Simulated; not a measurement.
# Pb2Ti2O6, r2SCAN +U: a self-consistent calculation at fixed positions

Program: an electronic-structure code (development build), plane waves with its own PAW datasets. The cell matches entry 9011192 of the Crystallography Open Database, at 1.038 times its volume per atom.

## Input

Lengths are in Å, energies in eV and positions fractional. Keys for the starting density, mixing and convergence are left out.

```yaml
crystal:
  lattice:
    - [3.95351837, 3.95351837, 0.0]
    - [3.95351837, -3.95351837, 0.0]
    - [0.0, 0.0, 4.20763697]
  atoms:
    - { symbol: Pb, position: [0.0, 0.0, 0.0] }
    - { symbol: Pb, position: [0.5, 0.5, 0.0] }
    - { symbol: Ti, position: [0.0, 0.5, 0.539] }
    - { symbol: Ti, position: [0.5, 0.0, 0.539] }
    - { symbol: O, position: [0.0, 0.5, 0.114] }
    - { symbol: O, position: [0.5, 0.0, 0.114] }
    - { symbol: O, position: [0.25, 0.25, 0.617] }
    - { symbol: O, position: [0.75, 0.75, 0.617] }
    - { symbol: O, position: [0.25, 0.75, 0.617] }
    - { symbol: O, position: [0.75, 0.25, 0.617] }
kpoints:
  mp_grid: { grid: [3, 3, 4], shift: [0.0, 0.0, 0.5] }
magnetization:
  spin_polarized: false
scf:
  occupations: { method: gaussian, width: 0.0602 }
hamiltonian:
  pseudopotentials: { kind: paw }
  xc: r2scan
  hubbard: { projectors: atomic, sites: [{ species: Ti, l: d, u_eff: 4.47 }] }
basis:
  ecutwfc: 500
```

## Result

- Free energy: -32261.7137 eV per cell, -3226.1714 eV per atom (its zero depends on the PAW datasets)
- Energy extrapolated to zero smearing: -32261.7137 eV per cell
- Valence electrons: 88
- k-points at the start of the run: 6
- Spin: not polarised

Electrons near each atom are the smooth valence density's integral over a sphere (radii in Å: Pb 1.40, Ti 1.40, O 0.95). The spheres may overlap, only waves up to 11 Å⁻¹ are summed, and the values aren't ionic charges.

| Atom | Electrons |
|---|---|
| Pb 1 | 11.79 |
| Pb 2 | 11.79 |
| Ti 3 | 11.71 |
| Ti 4 | 11.71 |
| O 5 | 5.72 |
| O 6 | 5.72 |
| O 7 | 5.73 |
| O 8 | 5.73 |
| O 9 | 5.73 |
| O 10 | 5.73 |

Eigenvalues of the Hubbard occupation matrices (for one spin):

- Ti 3 3d: 0.23 0.30 0.30 0.46 0.47
- Ti 4 3d: 0.23 0.30 0.30 0.46 0.47

Long-wave Fourier components of the smooth valence density, as its integral over the cell times exp(-iG·r), in electrons:

| h k l | d, Å | Re | Im |
|---|---|---|---|
| 0 0 1 | 4.208 | -5.28 | 11.3 |
| 1 1 0 | 3.954 | -8.55 | 0.00 |
| 1 -1 0 | 3.954 | -8.55 | 0.00 |
| 1 1 1 | 2.881 | 21.0 | 2.45 |
| 1 1 -1 | 2.881 | 21.0 | -2.45 |
| 1 -1 1 | 2.881 | 21.0 | 2.45 |
| 1 -1 -1 | 2.881 | 21.0 | -2.45 |
| 0 2 0 | 2.796 | 18.5 | 0.00 |
| 2 0 0 | 2.796 | 18.5 | 0.00 |
| 0 2 1 | 2.329 | 16.4 | -12.1 |
| 0 2 -1 | 2.329 | 16.4 | 12.1 |
| 2 0 1 | 2.329 | 16.4 | -12.1 |
| 2 0 -1 | 2.329 | 16.4 | 12.1 |
| 0 0 2 | 2.104 | 20.4 | -24.3 |

This state isn't known to be the ground state.
